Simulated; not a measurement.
# W4Hf2, a composed functional: a self-consistent calculation at fixed positions

Program: an electronic-structure code (development build), plane waves with its own PAW datasets. The cell matches entry 1538107 of the Crystallography Open Database, at 1.043 times its volume per atom.

## Input

Lengths are in Å, energies in eV and positions fractional. Keys for the starting density, mixing and convergence are left out.

```yaml
crystal:
  lattice:
    - [0.0, 3.85344502, 3.85344502]
    - [3.85344502, 0.0, 3.85344502]
    - [3.85344502, 3.85344502, 0.0]
  atoms:
    - { symbol: W, position: [0.625, 0.625, 0.625] }
    - { symbol: W, position: [0.125, 0.625, 0.625] }
    - { symbol: W, position: [0.625, 0.625, 0.125] }
    - { symbol: W, position: [0.625, 0.125, 0.625] }
    - { symbol: Hf, position: [0.0, 0.0, 0.0] }
    - { symbol: Hf, position: [0.25, 0.25, 0.25] }
kpoints:
  mp_grid: { grid: [4, 4, 4], shift: [0.0, 0.0, 0.0] }
magnetization:
  spin_polarized: false
scf:
  occupations: { method: tetrahedron }
  lower_state_search: "off"
hamiltonian:
  pseudopotentials: { kind: paw }
  xc: { exchange: rpw86, correlation: lda }
basis:
  ecutwfc: 420
```

## Result

- Free energy: -73930.2767 eV per cell, -12321.7128 eV per atom (its zero depends on the PAW datasets)
- Valence electrons: 108
- k-points at the start of the run: 8
- Spin: not polarised

Electrons near each atom are the smooth valence density's integral over a sphere (radii in Å: W 1.40, Hf 1.40). The spheres may overlap, only waves up to 11 Å⁻¹ are summed, and the values aren't ionic charges.

| Atom | Electrons |
|---|---|
| W 1 | 12.59 |
| W 2 | 12.59 |
| W 3 | 12.59 |
| W 4 | 12.59 |
| Hf 5 | 23.90 |
| Hf 6 | 23.90 |

Long-wave Fourier components of the smooth valence density, as its integral over the cell times exp(-iG·r), in electrons:

| h k l | d, Å | Re | Im |
|---|---|---|---|
| 0 0 1 | 4.450 | 6.69 | -6.69 |
| 0 1 0 | 4.450 | 6.69 | -6.69 |
| 1 0 0 | 4.450 | 6.69 | -6.69 |
| 1 1 1 | 4.450 | 6.69 | 6.69 |
| 0 1 -1 | 2.725 | 32.4 | 0.00 |
| 1 0 -1 | 2.725 | 32.4 | 0.00 |
| 1 1 2 | 2.725 | 32.4 | 0.00 |
| 1 2 1 | 2.725 | 32.4 | 0.00 |
| 1 -1 0 | 2.725 | 32.4 | 0.00 |
| 2 1 1 | 2.725 | 32.4 | 0.00 |
| 0 1 2 | 2.324 | 21.4 | 21.4 |
| 0 2 1 | 2.324 | 21.4 | 21.4 |
| 1 0 2 | 2.324 | 21.4 | 21.4 |
| 1 1 -1 | 2.324 | 21.4 | -21.4 |

This state isn't known to be the ground state.
